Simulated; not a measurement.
# ErBi, PBEsol: a self-consistent calculation at fixed positions

Program: an electronic-structure code (development build), plane waves with its own PAW datasets. The cell is a known structure type with other elements put in, at an estimated volume. It was generated, and needn't be a real material.

## Input

Lengths are in Å, energies in eV and positions fractional. Keys for the starting density, mixing and convergence are left out.

```yaml
crystal:
  lattice:
    - [0.0, 3.1113, 3.1113]
    - [3.1113, 0.0, 3.1113]
    - [3.1113, 3.1113, 0.0]
  atoms:
    - { symbol: Er, position: [0.5, 0.5, 0.5] }
    - { symbol: Bi, position: [0.0, 0.0, 0.0] }
kpoints:
  mp_grid: { grid: [5, 5, 5], shift: [0.0, 0.0, 0.0] }
magnetization:
  spin_polarized: false
scf:
  occupations: { method: fermi_dirac }
  lower_state_search: "off"
hamiltonian:
  pseudopotentials: { kind: paw }
  xc: pbesol
basis:
  ecutwfc: 420
```

## Result

- Free energy: -24216.1001 eV per cell, -12108.0500 eV per atom (its zero depends on the PAW datasets)
- Energy extrapolated to zero smearing: -24215.8235 eV per cell
- Valence electrons: 37
- k-points at the start of the run: 10
- Spin: not polarised

Electrons near each atom are the smooth valence density's integral over a sphere (radii in Å: Er 1.40, Bi 1.40). The spheres may overlap, only waves up to 11 Å⁻¹ are summed, and the values aren't ionic charges.

| Atom | Electrons |
|---|---|
| Er 1 | 20.00 |
| Bi 2 | 13.07 |

Long-wave Fourier components of the smooth valence density, as its integral over the cell times exp(-iG·r), in electrons:

| h k l | d, Å | Re | Im |
|---|---|---|---|
| 0 1 0 | 3.593 | -6.65 | 0.00 |
| 1 0 0 | 3.593 | -6.65 | 0.00 |
| 0 0 1 | 3.593 | -6.65 | 0.00 |
| 1 1 1 | 3.593 | -6.65 | 0.00 |
| 0 1 1 | 3.111 | 23.1 | 0.00 |
| 1 0 1 | 3.111 | 23.1 | 0.00 |
| 1 1 0 | 3.111 | 23.1 | 0.00 |
| 1 -1 0 | 2.200 | 16.5 | 0.00 |
| 0 1 -1 | 2.200 | 16.5 | 0.00 |
| 1 0 -1 | 2.200 | 16.5 | 0.00 |
| 1 2 1 | 2.200 | 16.5 | 0.00 |
| 2 1 1 | 2.200 | 16.5 | 0.00 |
| 1 1 2 | 2.200 | 16.5 | 0.00 |
| 0 2 1 | 1.876 | -5.76 | 0.00 |

This state isn't known to be the ground state.
